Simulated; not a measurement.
# Sn2P2O6H2, PBEsol: a self-consistent calculation at fixed positions

Program: an electronic-structure code (development build), plane waves with its own PAW datasets. The cell is a known structure type with other elements put in, at an estimated volume, with no exact symmetry. It was generated, and needn't be a real material.

## Input

Lengths are in Å, energies in eV and positions fractional. Keys for the starting density, mixing and convergence are left out.

```yaml
crystal:
  lattice:
    - [4.58324705, 0.04295972, 4.03062432]
    - [3.4814088, -6.50442851, -0.07617716]
    - [2.44902005, -0.00315996, -4.13165122]
  atoms:
    - { symbol: Sn, position: [0.76108, 0.271397, 0.827578] }
    - { symbol: Sn, position: [0.02781, 0.734313, 0.597248] }
    - { symbol: P, position: [0.35959, 0.282365, 0.256524] }
    - { symbol: P, position: [0.639645, 0.719104, 0.034212] }
    - { symbol: O, position: [0.596605, 0.162249, 0.180261] }
    - { symbol: O, position: [0.758436, 0.840314, 0.842568] }
    - { symbol: O, position: [0.151899, 0.432421, 0.967009] }
    - { symbol: O, position: [0.585086, 0.559891, 0.906718] }
    - { symbol: O, position: [0.407132, 0.389222, 0.485715] }
    - { symbol: O, position: [0.784581, 0.618287, 0.372625] }
    - { symbol: H, position: [0.272284, 0.144851, 0.375383] }
    - { symbol: H, position: [0.412692, 0.856262, 0.022124] }
kpoints:
  mp_grid: { grid: [4, 3, 4], shift: [0.0, 0.5, 0.0] }
magnetization:
  spin_polarized: false
scf:
  occupations: { method: fermi_dirac }
  lower_state_search: "off"
hamiltonian:
  pseudopotentials: { kind: paw }
  xc: pbesol
basis:
  ecutwfc: 420
```

## Result

- Free energy: -16778.8668 eV per cell, -1398.2389 eV per atom (its zero depends on the PAW datasets)
- Energy extrapolated to zero smearing: -16778.8668 eV per cell
- Valence electrons: 76
- k-points at the start of the run: 26
- Spin: not polarised

Electrons near each atom are the smooth valence density's integral over a sphere (radii in Å: Sn 1.40, P 1.39, O 0.95, H 0.66). The spheres may overlap, only waves up to 11 Å⁻¹ are summed, and the values aren't ionic charges.

| Atom | Electrons |
|---|---|
| Sn 1 | 12.06 |
| Sn 2 | 12.03 |
| P 3 | 8.43 |
| P 4 | 8.41 |
| O 5 | 5.80 |
| O 6 | 5.82 |
| O 7 | 5.84 |
| O 8 | 5.84 |
| O 9 | 5.84 |
| O 10 | 5.84 |
| H 11 | 0.81 |
| H 12 | 0.77 |

Long-wave Fourier components of the smooth valence density, as its integral over the cell times exp(-iG·r), in electrons:

| h k l | d, Å | Re | Im |
|---|---|---|---|
| 0 1 0 | 6.524 | -16.2 | -0.07 |
| 1 0 0 | 5.478 | -2.56 | 17.4 |
| 1 1 0 | 5.421 | -1.75 | 17.0 |
| 0 0 1 | 4.440 | 5.04 | 10.4 |
| 0 1 1 | 4.437 | -5.06 | -10.7 |
| 1 0 -1 | 4.096 | 0.07 | -0.52 |
| 1 -1 0 | 3.544 | 3.01 | -9.68 |
| 1 2 0 | 3.498 | 1.48 | -9.23 |
| 1 -1 -1 | 3.482 | -1.41 | 20.6 |
| 1 1 -1 | 3.456 | 0.82 | -20.4 |
| 1 1 1 | 3.414 | -0.14 | 0.02 |
| 0 2 0 | 3.262 | -17.0 | 0.95 |
| 0 1 -1 | 3.200 | 5.02 | -5.47 |
| 0 2 1 | 3.196 | -5.80 | -4.72 |

This state isn't known to be the ground state.
